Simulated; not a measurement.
# HgCl2F2, r2SCAN: a self-consistent calculation at fixed positions

Program: an electronic-structure code (development build), plane waves with its own PAW datasets. The system is an isolated atom, molecule or cluster in a periodic box.

## Input

Lengths are in Å, energies in eV and positions fractional. Keys for the starting density, mixing and convergence are left out.

```yaml
crystal:
  lattice:
    - [9.583126, 0.0, 0.0]
    - [0.0, 9.985491, 0.0]
    - [0.0, 0.0, 10.041709]
  atoms:
    - { symbol: Hg, position: [0.532422364, 0.445048021, 0.506641019] }
    - { symbol: Cl, position: [0.48462581, 0.649392784, 0.456079945] }
    - { symbol: Cl, position: [0.63467191, 0.350607216, 0.348644335] }
    - { symbol: F, position: [0.36532809, 0.373441203, 0.54374208] }
    - { symbol: F, position: [0.626794482, 0.449030613, 0.651355665] }
kpoints:
  mp_grid: { grid: [1, 1, 1], shift: [0.0, 0.0, 0.0] }
magnetization:
  spin_polarized: false
scf:
  occupations: { method: fermi_dirac }
  lower_state_search: "off"
hamiltonian:
  pseudopotentials: { kind: paw }
  xc: r2scan
basis:
  ecutwfc: 500
```

## Result

- Free energy: -17605.9074 eV per cell, -3521.1815 eV per atom (its zero depends on the PAW datasets)
- Energy extrapolated to zero smearing: -17605.7286 eV per cell
- Valence electrons: 48
- k-points at the start of the run: 1
- Spin: not polarised

Electrons near each atom are the smooth valence density's integral over a sphere (radii in Å: Hg 1.40, Cl 1.28, F 0.96). The spheres may overlap, only waves up to 11 Å⁻¹ are summed, and the values aren't ionic charges.

| Atom | Electrons |
|---|---|
| Hg 1 | 20.11 |
| Cl 2 | 6.28 |
| Cl 3 | 6.36 |
| F 4 | 6.79 |
| F 5 | 6.88 |

Long-wave Fourier components of the smooth valence density, as its integral over the cell times exp(-iG·r), in electrons:

| h k l | d, Å | Re | Im |
|---|---|---|---|
| 0 0 1 | 10.042 | -39.6 | 1.15 |
| 0 1 0 | 9.986 | -36.9 | -13.5 |
| 1 0 0 | 9.583 | -38.5 | 7.77 |
| 0 1 1 | 7.081 | 31.3 | 6.78 |
| 0 1 -1 | 7.081 | 30.1 | 13.3 |
| 1 0 1 | 6.933 | 33.6 | -4.36 |
| 1 0 -1 | 6.933 | 31.8 | -2.81 |
| 1 1 0 | 6.914 | 33.3 | 2.11 |
| 1 -1 0 | 6.914 | 26.7 | -15.7 |
| 1 1 1 | 5.695 | -26.9 | -3.55 |
| 1 1 -1 | 5.695 | -26.6 | -2.74 |
| 1 -1 1 | 5.695 | -22.8 | 15.3 |
| 1 -1 -1 | 5.695 | -26.5 | 5.52 |
| 0 0 2 | 5.021 | 22.5 | -2.77 |

This state isn't known to be the ground state.
